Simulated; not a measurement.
# Li4Tm2, PBE0: a self-consistent calculation at fixed positions

Program: an electronic-structure code (development build), plane waves with its own PAW datasets. The cell is a known structure type with other elements put in, at an estimated volume. It was generated, and needn't be a real material.

## Input

Lengths are in Å, energies in eV and positions fractional. Keys for the starting density, mixing and convergence are left out.

```yaml
crystal:
  lattice:
    - [0.0, 4.369905, 4.369905]
    - [4.369905, 0.0, 4.369905]
    - [4.369905, 4.369905, 0.0]
  atoms:
    - { symbol: Li, position: [0.625, 0.625, 0.625] }
    - { symbol: Li, position: [0.125, 0.625, 0.625] }
    - { symbol: Li, position: [0.625, 0.625, 0.125] }
    - { symbol: Li, position: [0.625, 0.125, 0.625] }
    - { symbol: Tm, position: [0.0, 0.0, 0.0] }
    - { symbol: Tm, position: [0.25, 0.25, 0.25] }
kpoints:
  mp_grid: { grid: [2, 2, 2], shift: [0, 0, 0] }
magnetization:
  spin_polarized: false
scf:
  occupations: { method: cold, width: 0.2366 }
hamiltonian:
  pseudopotentials: { kind: paw }
  xc: pbe0
basis:
  ecutwfc: 420
```

## Result

The hybrid ran on the mesh above. Its free energy and density were then corrected to a 4×4×4 mesh, by adding the change that a PBE run showed between the two meshes.

- Free energy: -26629.6233 eV per cell, -4438.2705 eV per atom (its zero depends on the PAW datasets)
- Valence electrons: 58
- k-points at the start of the run: 3
- Spin: not polarised

Electrons near each atom are the smooth valence density's integral over a sphere (radii in Å: Li 1.40, Tm 1.40). The spheres may overlap, only waves up to 11 Å⁻¹ are summed, and the values aren't ionic charges.

| Atom | Electrons |
|---|---|
| Li 1 | 2.48 |
| Li 2 | 2.48 |
| Li 3 | 2.48 |
| Li 4 | 2.48 |
| Tm 5 | 20.91 |
| Tm 6 | 20.91 |

Long-wave Fourier components of the smooth valence density, as its integral over the cell times exp(-iG·r), in electrons:

| h k l | d, Å | Re | Im |
|---|---|---|---|
| 0 0 1 | 5.046 | 16.2 | -16.2 |
| 0 1 0 | 5.046 | 16.2 | -16.2 |
| 1 0 0 | 5.046 | 16.2 | -16.2 |
| 1 1 1 | 5.046 | 16.2 | 16.2 |
| 0 1 -1 | 3.090 | 32.4 | 0.00 |
| 1 0 -1 | 3.090 | 32.4 | 0.00 |
| 1 1 2 | 3.090 | 32.4 | 0.00 |
| 1 2 1 | 3.090 | 32.4 | 0.00 |
| 1 -1 0 | 3.090 | 32.4 | 0.00 |
| 2 1 1 | 3.090 | 32.4 | 0.00 |
| 0 1 2 | 2.635 | 17.2 | 17.2 |
| 0 2 1 | 2.635 | 17.2 | 17.2 |
| 1 0 2 | 2.635 | 17.2 | 17.2 |
| 1 1 -1 | 2.635 | 17.2 | -17.2 |

This state isn't known to be the ground state.
